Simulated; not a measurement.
# Na4Cd8, a composed functional: a self-consistent calculation at fixed positions

Program: an electronic-structure code (development build), plane waves with its own PAW datasets. The cell is a known structure type with other elements put in, at an estimated volume, with no exact symmetry. It was generated, and needn't be a real material.

## Input

Lengths are in Å, energies in eV and positions fractional. Keys for the starting density, mixing and convergence are left out.

```yaml
crystal:
  lattice:
    - [5.5002091, -0.03434205, 0.01396274]
    - [-2.77984561, 4.7308874, 0.13840878]
    - [0.02320331, 0.27899665, 9.40685462]
  atoms:
    - { symbol: Na, position: [0.320492, 0.6668, 0.568602] }
    - { symbol: Na, position: [0.692725, 0.330764, 0.064024] }
    - { symbol: Na, position: [0.32149, 0.669777, 0.922583] }
    - { symbol: Na, position: [0.673283, 0.353741, 0.427213] }
    - { symbol: Cd, position: [0.012177, 0.005364, 0.49798] }
    - { symbol: Cd, position: [0.990097, 0.012084, 0.99372] }
    - { symbol: Cd, position: [0.170304, 0.357868, 0.273353] }
    - { symbol: Cd, position: [0.809099, 0.15042, 0.740703] }
    - { symbol: Cd, position: [0.663251, 0.826448, 0.248081] }
    - { symbol: Cd, position: [0.83072, 0.661042, 0.749028] }
    - { symbol: Cd, position: [0.179865, 0.825916, 0.239867] }
    - { symbol: Cd, position: [0.354561, 0.190335, 0.763275] }
kpoints:
  mp_grid: { grid: [4, 4, 2], shift: [0.5, 0.0, 0.5] }
magnetization:
  spin_polarized: false
scf:
  occupations: { method: fermi_dirac, width: 0.0387 }
  lower_state_search: "off"
hamiltonian:
  pseudopotentials: { kind: paw }
  xc: { exchange: slater, correlation: lda }
basis:
  ecutwfc: 420
```

## Result

- Free energy: -70810.0794 eV per cell, -5900.8400 eV per atom (its zero depends on the PAW datasets)
- Energy extrapolated to zero smearing: -70810.0638 eV per cell
- Valence electrons: 196
- k-points at the start of the run: 16
- Spin: not polarised

Electrons near each atom are the smooth valence density's integral over a sphere (radii in Å: Na 1.40, Cd 1.40). The spheres may overlap, only waves up to 11 Å⁻¹ are summed, and the values aren't ionic charges.

| Atom | Electrons |
|---|---|
| Na 1 | 8.37 |
| Na 2 | 8.36 |
| Na 3 | 8.37 |
| Na 4 | 8.38 |
| Cd 5 | 18.93 |
| Cd 6 | 18.91 |
| Cd 7 | 19.02 |
| Cd 8 | 18.98 |
| Cd 9 | 18.96 |
| Cd 10 | 18.99 |
| Cd 11 | 18.96 |
| Cd 12 | 18.98 |

Long-wave Fourier components of the smooth valence density, as its integral over the cell times exp(-iG·r), in electrons:

| h k l | d, Å | Re | Im |
|---|---|---|---|
| 0 0 1 | 9.394 | -1.02 | 1.11 |
| 1 -1 0 | 4.776 | 28.9 | 2.90 |
| 1 0 0 | 4.723 | 31.0 | 1.38 |
| 0 1 0 | 4.707 | 29.5 | 0.45 |
| 0 0 2 | 4.697 | -46.4 | 5.76 |
| 0 1 1 | 4.314 | 22.7 | 3.46 |
| 1 -1 -1 | 4.302 | -21.5 | -3.70 |
| 1 0 1 | 4.280 | -20.9 | 0.01 |
| 1 -1 1 | 4.213 | 17.3 | 1.40 |
| 1 0 -1 | 4.161 | 18.1 | 4.36 |
| 0 1 -1 | 4.110 | -16.4 | -1.63 |
| 0 1 2 | 3.430 | 15.3 | -7.23 |
| 1 -1 -2 | 3.393 | 9.50 | -6.88 |
| 1 0 2 | 3.390 | 18.9 | -1.83 |

This state isn't known to be the ground state.
